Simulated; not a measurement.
# Zn2P2Ca, a composed functional: a self-consistent calculation at fixed positions

Program: an electronic-structure code (development build), plane waves with its own PAW datasets. The cell is disordered. It was generated, and needn't be a real material.

## Input

Lengths are in Å, energies in eV and positions fractional. Keys for the starting density, mixing and convergence are left out.

```yaml
crystal:
  lattice:
    - [4.700572, -0.413746, 0.038918]
    - [-0.010572, 4.291101, -0.422424]
    - [-0.287391, 0.460815, 5.203722]
  atoms:
    - { symbol: Zn, position: [0.972818, 0.365651, 0.530103] }
    - { symbol: Zn, position: [0.653448, 0.028014, 0.183887] }
    - { symbol: P, position: [0.139847, 0.924349, 0.271815] }
    - { symbol: P, position: [0.339239, 0.457135, 0.17037] }
    - { symbol: Ca, position: [0.513587, 0.737926, 0.686787] }
kpoints:
  mp_grid: { grid: [4, 4, 4], shift: [0.0, 0.5, 0.5] }
magnetization:
  spin_polarized: false
scf:
  occupations: { method: fermi_dirac }
  lower_state_search: "off"
hamiltonian:
  pseudopotentials: { kind: paw }
  xc: { exchange: { rpbe: 0.32, pbe: 0.68 }, correlation: pbesol }
basis:
  ecutwfc: 420
```

## Result

- Free energy: -9992.3441 eV per cell, -1998.4688 eV per atom (its zero depends on the PAW datasets)
- Energy extrapolated to zero smearing: -9992.3108 eV per cell
- Valence electrons: 44
- k-points at the start of the run: 32
- Spin: not polarised

Electrons near each atom are the smooth valence density's integral over a sphere (radii in Å: Zn 1.40, P 1.39, Ca 1.40). The spheres may overlap, only waves up to 11 Å⁻¹ are summed, and the values aren't ionic charges.

| Atom | Electrons |
|---|---|
| Zn 1 | 11.23 |
| Zn 2 | 11.43 |
| P 3 | 4.62 |
| P 4 | 4.53 |
| Ca 5 | 8.48 |

Long-wave Fourier components of the smooth valence density, as its integral over the cell times exp(-iG·r), in electrons:

| h k l | d, Å | Re | Im |
|---|---|---|---|
| 0 0 1 | 5.224 | -7.85 | -7.04 |
| 1 0 0 | 4.692 | -2.85 | 5.37 |
| 0 1 0 | 4.294 | 2.28 | -1.41 |
| 1 0 -1 | 3.591 | -11.8 | 0.25 |
| 1 0 1 | 3.398 | -6.50 | 1.02 |
| 0 1 -1 | 3.341 | 13.5 | 12.8 |
| 1 -1 0 | 3.322 | -10.2 | 17.2 |
| 0 1 1 | 3.293 | 2.99 | -6.51 |
| 1 1 0 | 3.033 | -5.74 | -4.16 |
| 1 -1 -1 | 2.839 | 5.30 | -7.34 |
| 1 -1 1 | 2.768 | 3.01 | -0.42 |
| 1 1 -1 | 2.677 | -10.4 | 11.6 |
| 0 0 2 | 2.612 | -3.07 | -12.7 |
| 1 1 1 | 2.572 | 15.3 | 12.5 |

This state isn't known to be the ground state.
